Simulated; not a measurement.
# Ru2Sm2Sn6, r2SCAN: a self-consistent calculation at fixed positions

Program: an electronic-structure code (development build), plane waves with its own PAW datasets. The cell is a known structure type with other elements put in, at an estimated volume. It was generated, and needn't be a real material.

## Input

Lengths are in Å, energies in eV and positions fractional. Keys for the starting density, mixing and convergence are left out.

```yaml
crystal:
  lattice:
    - [9.28203197, 0.0, 0.0]
    - [0.0, 4.64101599, 0.0]
    - [0.0, 0.0, 4.64101599]
  atoms:
    - { symbol: Ru, position: [0.25, 0.5, 0.5], spin: 2.0 }
    - { symbol: Ru, position: [0.75, 0.5, 0.5], spin: -2.0 }
    - { symbol: Sm, position: [0.0, 0.0, 0.0], spin: 5.0 }
    - { symbol: Sm, position: [0.5, 0.0, 0.0], spin: -5.0 }
    - { symbol: Sn, position: [0.25, 0.5, 0.0] }
    - { symbol: Sn, position: [0.75, 0.5, 0.0] }
    - { symbol: Sn, position: [0.0, 0.5, 0.5] }
    - { symbol: Sn, position: [0.5, 0.5, 0.5] }
    - { symbol: Sn, position: [0.25, 0.0, 0.5] }
    - { symbol: Sn, position: [0.75, 0.0, 0.5] }
kpoints:
  mp_grid: { grid: [2, 4, 4], shift: [0.0, 0.5, 0.5] }
magnetization:
  spin_polarized: true
scf:
  occupations: { method: gaussian, width: 0.036 }
hamiltonian:
  pseudopotentials: { kind: paw }
  xc: r2scan
basis:
  ecutwfc: 500
```

## Result

- Free energy: -64523.6170 eV per cell, -6452.3617 eV per atom (its zero depends on the PAW datasets)
- Energy extrapolated to zero smearing: -64523.6164 eV per cell
- Valence electrons: 148
- k-points at the start of the run: 16 (the crystal's symmetry wasn't imposed)
- Spin: collinear
- Total spin moment of the cell: about 0.0 μB

Electrons near each atom are the smooth valence density's integral over a sphere (radii in Å: Ru 1.40, Sm 1.40, Sn 1.40). The spheres may overlap, only waves up to 11 Å⁻¹ are summed, and the values aren't ionic charges. The spin moments are the program's own, from other spheres that don't overlap.

| Atom | Electrons | Spin moment, μB |
|---|---|---|
| Ru 1 | 16.55 | 0.00 |
| Ru 2 | 16.55 | 0.00 |
| Sm 3 | 13.88 | 5.78 |
| Sm 4 | 13.88 | -5.78 |
| Sn 5 | 12.74 | 0.00 |
| Sn 6 | 12.74 | 0.00 |
| Sn 7 | 12.75 | 0.01 |
| Sn 8 | 12.75 | -0.01 |
| Sn 9 | 12.74 | 0.00 |
| Sn 10 | 12.74 | 0.00 |

Long-wave Fourier components of the smooth valence density, as its integral over the cell times exp(-iG·r), in electrons:

| h k l | d, Å | Re | Im |
|---|---|---|---|
| 0 0 1 | 4.641 | -23.6 | 0.00 |
| 0 1 0 | 4.641 | -23.6 | 0.00 |
| 2 0 0 | 4.641 | -23.6 | 0.00 |
| 0 1 1 | 3.282 | 22.6 | 0.00 |
| 0 1 -1 | 3.282 | 22.6 | 0.00 |
| 2 0 1 | 3.282 | 22.6 | 0.00 |
| 2 0 -1 | 3.282 | 22.6 | 0.00 |
| 2 1 0 | 3.282 | 22.6 | 0.00 |
| 2 -1 0 | 3.282 | 22.6 | 0.00 |
| 2 1 1 | 2.679 | 41.8 | 0.00 |
| 2 1 -1 | 2.679 | 41.8 | 0.00 |
| 2 -1 1 | 2.679 | 41.8 | 0.00 |
| 2 -1 -1 | 2.679 | 41.8 | 0.00 |
| 0 0 2 | 2.321 | 65.5 | 0.00 |

This state isn't known to be the ground state. An open f shell has many self-consistent states, and a run often ends in a higher one.
